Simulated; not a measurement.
# C2Ce6In2O, a composed functional: a self-consistent calculation at fixed positions

Program: an electronic-structure code (development build), plane waves with its own PAW datasets. The cell is a crystal's, with a point defect. It was generated, and needn't be a real material.

## Input

Lengths are in Å, energies in eV and positions fractional. Keys for the starting density, mixing and convergence are left out.

```yaml
crystal:
  lattice:
    - [10.380746, 0.001006, -0.004898]
    - [0.000503, 5.198073, 0.000663]
    - [-0.002449, 0.000663, 5.196385]
  atoms:
    - { symbol: C, position: [0.232685, 0.504285, 0.527779] }
    - { symbol: C, position: [0.73222, 0.536839, 0.505627] }
    - { symbol: Ce, position: [0.237757, 0.507859, 0.005634] }
    - { symbol: Ce, position: [0.759612, 0.519477, 0.013829] }
    - { symbol: Ce, position: [0.995088, 0.519912, 0.487679] }
    - { symbol: Ce, position: [0.492377, 0.530708, 0.53166] }
    - { symbol: Ce, position: [0.234638, 0.0195, 0.485303] }
    - { symbol: Ce, position: [0.744317, 0.011379, 0.560696] }
    - { symbol: In, position: [0.988676, 0.960719, 0.983686] }
    - { symbol: In, position: [0.504275, 0.003801, 0.043501] }
    - { symbol: O, position: [0.996701, 0.973565, 0.335679] }
kpoints:
  mp_grid: { grid: [2, 4, 4], shift: [0.0, 0.0, 0.0] }
magnetization:
  spin_polarized: false
scf:
  occupations: { method: fermi_dirac }
  lower_state_search: "off"
hamiltonian:
  pseudopotentials: { kind: paw }
  xc: { exchange: { pbe: 0.87, rpbe: 0.13 }, correlation: lyp }
basis:
  ecutwfc: 420
```

## Result

- Free energy: -51690.2281 eV per cell, -4699.1116 eV per atom (its zero depends on the PAW datasets)
- Energy extrapolated to zero smearing: -51689.6145 eV per cell
- Valence electrons: 112
- k-points at the start of the run: 20
- Spin: not polarised

Electrons near each atom are the smooth valence density's integral over a sphere (radii in Å: C 1.06, Ce 1.40, In 1.40, O 0.95). The spheres may overlap, only waves up to 11 Å⁻¹ are summed, and the values aren't ionic charges.

| Atom | Electrons |
|---|---|
| C 1 | 3.68 |
| C 2 | 3.66 |
| Ce 3 | 9.37 |
| Ce 4 | 9.37 |
| Ce 5 | 9.40 |
| Ce 6 | 9.33 |
| Ce 7 | 9.35 |
| Ce 8 | 9.36 |
| In 9 | 11.97 |
| In 10 | 11.46 |
| O 11 | 5.74 |

Long-wave Fourier components of the smooth valence density, as its integral over the cell times exp(-iG·r), in electrons:

| h k l | d, Å | Re | Im |
|---|---|---|---|
| 1 0 0 | 10.381 | 7.95 | 1.20 |
| 0 1 0 | 5.198 | 2.80 | 6.68 |
| 0 0 1 | 5.196 | -4.92 | -3.25 |
| 2 0 0 | 5.190 | 3.23 | -1.58 |
| 1 0 -1 | 4.649 | 0.53 | 4.47 |
| 1 1 0 | 4.648 | 2.33 | 4.45 |
| 1 -1 0 | 4.648 | 5.95 | -1.64 |
| 1 0 1 | 4.645 | -4.62 | -1.48 |
| 0 1 1 | 3.675 | 8.98 | -3.52 |
| 0 1 -1 | 3.675 | 8.27 | 5.58 |
| 2 0 -1 | 3.674 | 8.03 | 9.02 |
| 2 1 0 | 3.673 | 15.5 | 3.99 |
| 2 -1 0 | 3.672 | 16.6 | -4.15 |
| 2 0 1 | 3.671 | 8.15 | -4.12 |

This state isn't known to be the ground state.
